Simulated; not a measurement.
# S8Mo6Yb, PBE: a self-consistent calculation at fixed positions

Program: an electronic-structure code (development build), plane waves with its own PAW datasets. The cell matches entry 1530563 of the Crystallography Open Database, at 1.040 times its volume per atom.

## Input

Lengths are in Å, energies in eV and positions fractional. Keys for the starting density, mixing and convergence are left out.

```yaml
crystal:
  lattice:
    - [6.592377, 0.0, 0.0]
    - [0.07202, 6.591982, 0.0]
    - [0.07202, 0.07124, 6.591597]
  atoms:
    - { symbol: S, position: [0.2397, 0.2397, 0.2397] }
    - { symbol: S, position: [0.7603, 0.7603, 0.7603] }
    - { symbol: S, position: [0.3772, 0.1266, 0.7468] }
    - { symbol: S, position: [0.7468, 0.3772, 0.1266] }
    - { symbol: S, position: [0.1266, 0.7468, 0.3772] }
    - { symbol: S, position: [0.6228, 0.8734, 0.2532] }
    - { symbol: S, position: [0.2532, 0.6228, 0.8734] }
    - { symbol: S, position: [0.8734, 0.2532, 0.6228] }
    - { symbol: Mo, position: [0.225, 0.41815, 0.56046] }
    - { symbol: Mo, position: [0.56046, 0.225, 0.41815] }
    - { symbol: Mo, position: [0.41815, 0.56046, 0.225] }
    - { symbol: Mo, position: [0.775, 0.58185, 0.43954] }
    - { symbol: Mo, position: [0.43954, 0.775, 0.58185] }
    - { symbol: Mo, position: [0.58185, 0.43954, 0.775] }
    - { symbol: Yb, position: [0.0, 0.0, 0.0] }
kpoints:
  mp_grid: { grid: [3, 3, 3], shift: [0.5, 0.5, 0.5] }
magnetization:
  spin_polarized: false
scf:
  occupations: { method: fermi_dirac }
  lower_state_search: "off"
hamiltonian:
  pseudopotentials: { kind: paw }
  xc: pbe
basis:
  ecutwfc: 420
```

## Result

- Free energy: -50761.2005 eV per cell, -3384.0800 eV per atom (its zero depends on the PAW datasets)
- Energy extrapolated to zero smearing: -50761.0291 eV per cell
- Valence electrons: 156
- k-points at the start of the run: 6
- Spin: not polarised

Electrons near each atom are the smooth valence density's integral over a sphere (radii in Å: S 1.32, Mo 1.40, Yb 1.40). The spheres may overlap, only waves up to 11 Å⁻¹ are summed, and the values aren't ionic charges.

| Atom | Electrons |
|---|---|
| S 1 | 5.53 |
| S 2 | 5.53 |
| S 3 | 5.47 |
| S 4 | 5.47 |
| S 5 | 5.47 |
| S 6 | 5.47 |
| S 7 | 5.47 |
| S 8 | 5.47 |
| Mo 9 | 12.86 |
| Mo 10 | 12.86 |
| Mo 11 | 12.86 |
| Mo 12 | 12.86 |
| Mo 13 | 12.86 |
| Mo 14 | 12.86 |
| Yb 15 | 21.90 |

Long-wave Fourier components of the smooth valence density, as its integral over the cell times exp(-iG·r), in electrons:

| h k l | d, Å | Re | Im |
|---|---|---|---|
| 0 0 1 | 6.592 | -18.1 | 0.00 |
| 1 0 0 | 6.592 | -18.1 | 0.00 |
| 0 1 0 | 6.592 | -18.1 | 0.00 |
| 1 0 1 | 4.686 | 27.6 | 0.00 |
| 0 1 1 | 4.686 | 27.6 | 0.00 |
| 1 1 0 | 4.686 | 27.6 | 0.00 |
| 1 0 -1 | 4.636 | 26.5 | 0.00 |
| 0 1 -1 | 4.636 | 26.5 | 0.00 |
| 1 -1 0 | 4.636 | 26.5 | 0.00 |
| 1 1 1 | 3.848 | 33.0 | 0.00 |
| 1 1 -1 | 3.792 | 23.0 | 0.00 |
| 1 -1 1 | 3.792 | 23.0 | 0.00 |
| 1 -1 -1 | 3.792 | 23.0 | 0.00 |
| 0 0 2 | 3.296 | 10.2 | 0.00 |

This state isn't known to be the ground state.
